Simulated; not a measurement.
# Sn2Nb2Rh, PBE with spin-orbit coupling: a self-consistent calculation at fixed positions

Program: an electronic-structure code (development build), plane waves with its own PAW datasets. The cell is a crystal's, with a point defect. It was generated, and needn't be a real material.

## Input

Lengths are in Å, energies in eV and positions fractional. Keys for the starting density, mixing and convergence are left out.

```yaml
crystal:
  lattice:
    - [-3.133622, 6.166829, 3.187697]
    - [3.086046, 0.024021, 3.092079]
    - [3.09007, 3.05164, 0.019998]
  atoms:
    - { symbol: Sn, position: [0.103398, 0.368729, 0.20905] }
    - { symbol: Sn, position: [0.621262, 0.890231, 0.232995] }
    - { symbol: Nb, position: [0.985737, 0.006696, 0.982717] }
    - { symbol: Nb, position: [0.529333, 0.562594, 0.925934] }
    - { symbol: Rh, position: [0.730427, 0.307146, 0.447832] }
kpoints:
  mp_grid: { grid: [3, 5, 5], shift: [0.5, 0.5, 0.5] }
magnetization:
  noncollinear: true
  spin_orbit: true
scf:
  occupations: { method: methfessel_paxton, width: 0.0501 }
hamiltonian:
  pseudopotentials: { kind: paw_fr }
  xc: pbe
basis:
  ecutwfc: 420
```

## Result

- Free energy: -27559.2830 eV per cell, -5511.8566 eV per atom (its zero depends on the PAW datasets)
- Energy extrapolated to zero smearing: -27559.2828 eV per cell
- Valence electrons: 71
- k-points at the start of the run: 38
- Spin: spinor wavefunctions, with every site's spin moment under 0.01 μB

Electrons near each atom are the smooth valence density's integral over a sphere (radii in Å: Sn 1.40, Nb 1.40, Rh 1.40). The spheres may overlap, only waves up to 11 Å⁻¹ are summed, and the values aren't ionic charges.

| Atom | Electrons |
|---|---|
| Sn 1 | 12.64 |
| Sn 2 | 12.98 |
| Nb 3 | 11.36 |
| Nb 4 | 11.35 |
| Rh 5 | 16.42 |

Long-wave Fourier components of the smooth valence density, as its integral over the cell times exp(-iG·r), in electrons:

| h k l | d, Å | Re | Im |
|---|---|---|---|
| 1 0 0 | 7.223 | -0.81 | 19.7 |
| 0 1 1 | 3.727 | -1.18 | 10.2 |
| 0 1 0 | 3.710 | -2.83 | -9.76 |
| 1 0 1 | 3.676 | 7.81 | -13.0 |
| 2 0 0 | 3.611 | 6.50 | -23.0 |
| 1 1 1 | 3.575 | -0.62 | 17.0 |
| 0 0 1 | 3.543 | 6.80 | -17.7 |
| 1 -1 0 | 3.538 | 2.87 | 15.5 |
| 1 1 0 | 3.105 | 6.80 | -6.98 |
| 1 -1 -1 | 3.100 | 7.84 | 1.30 |
| 2 0 1 | 3.061 | 7.17 | 3.03 |
| 2 1 1 | 2.853 | -1.27 | -4.67 |
| 1 0 -1 | 2.844 | -0.47 | -6.34 |
| 2 -1 0 | 2.822 | 5.06 | -6.55 |

A later search on this cell and these settings reached a state 2.5 meV per atom lower, so the state above isn't the ground state.
